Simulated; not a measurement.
# Ag4Sb4S8, r2SCAN: a self-consistent calculation at fixed positions

Program: an electronic-structure code (development build), plane waves with its own PAW datasets. The cell is disordered. It was generated, and needn't be a real material.

## Input

Lengths are in Å, energies in eV and positions fractional. Keys for the starting density, mixing and convergence are left out.

```yaml
crystal:
  lattice:
    - [9.003723, -0.476215, 0.849088]
    - [-0.232507, 6.753037, -0.556966]
    - [-0.392463, -0.027019, 6.526341]
  atoms:
    - { symbol: Ag, position: [0.894137, 0.825525, 0.169283] }
    - { symbol: Ag, position: [0.728238, 0.494995, 0.848753] }
    - { symbol: Ag, position: [0.221783, 0.488136, 0.851973] }
    - { symbol: Ag, position: [0.43923, 0.1984, 0.632784] }
    - { symbol: Sb, position: [0.983145, 0.288047, 0.129758] }
    - { symbol: Sb, position: [0.760587, 0.166459, 0.468014] }
    - { symbol: Sb, position: [0.295121, 0.824583, 0.355985] }
    - { symbol: Sb, position: [0.489187, 0.811582, 0.842955] }
    - { symbol: S, position: [0.515377, 0.141693, 0.18806] }
    - { symbol: S, position: [0.474237, 0.520815, 0.142427] }
    - { symbol: S, position: [0.058848, 0.167521, 0.5983] }
    - { symbol: S, position: [0.246817, 0.383608, 0.368966] }
    - { symbol: S, position: [0.162992, 0.889848, 0.791657] }
    - { symbol: S, position: [0.754279, 0.070386, 0.890582] }
    - { symbol: S, position: [0.012598, 0.584301, 0.479608] }
    - { symbol: S, position: [0.684912, 0.580209, 0.421422] }
kpoints:
  mp_grid: { grid: [2, 3, 3], shift: [0.5, 0.5, 0.5] }
magnetization:
  spin_polarized: false
scf:
  occupations: { method: fermi_dirac }
  lower_state_search: "off"
hamiltonian:
  pseudopotentials: { kind: paw }
  xc: r2scan
basis:
  ecutwfc: 500
```

## Result

- Free energy: -63649.8364 eV per cell, -3978.1148 eV per atom (its zero depends on the PAW datasets)
- Energy extrapolated to zero smearing: -63649.6900 eV per cell
- Valence electrons: 184
- k-points at the start of the run: 9
- Spin: not polarised

Electrons near each atom are the smooth valence density's integral over a sphere (radii in Å: Ag 1.40, Sb 1.40, S 1.32). The spheres may overlap, only waves up to 11 Å⁻¹ are summed, and the values aren't ionic charges.

| Atom | Electrons |
|---|---|
| Ag 1 | 17.78 |
| Ag 2 | 17.81 |
| Ag 3 | 17.84 |
| Ag 4 | 17.84 |
| Sb 5 | 12.84 |
| Sb 6 | 12.82 |
| Sb 7 | 12.73 |
| Sb 8 | 12.77 |
| S 9 | 5.06 |
| S 10 | 5.05 |
| S 11 | 5.04 |
| S 12 | 5.04 |
| S 13 | 5.00 |
| S 14 | 5.12 |
| S 15 | 5.01 |
| S 16 | 4.98 |

Long-wave Fourier components of the smooth valence density, as the integral over the cell of the density times exp(-iG·r), in electrons:

| h k l | d, Å | Re | Im |
|---|---|---|---|
| 1 0 0 | 9.013 | -4.16 | 3.18 |
| 0 1 0 | 6.728 | -10.1 | -8.06 |
| 0 0 1 | 6.513 | 5.74 | 9.77 |
| 1 -1 0 | 5.645 | -11.3 | 3.15 |
| 1 0 1 | 5.346 | 17.9 | -17.9 |
| 1 0 -1 | 5.214 | 1.28 | 33.3 |
| 1 1 0 | 5.169 | 1.00 | 5.19 |
| 0 1 -1 | 4.882 | -28.4 | 32.6 |
| 2 0 0 | 4.506 | -11.0 | 18.3 |
| 0 1 1 | 4.500 | -6.32 | 1.04 |
| 1 -1 1 | 4.457 | 17.2 | 11.3 |
| 1 1 -1 | 4.145 | -9.78 | 1.63 |
| 1 -1 -1 | 4.097 | 8.98 | 21.5 |
| 1 1 1 | 3.959 | 1.01 | -16.6 |

This state isn't known to be the ground state.
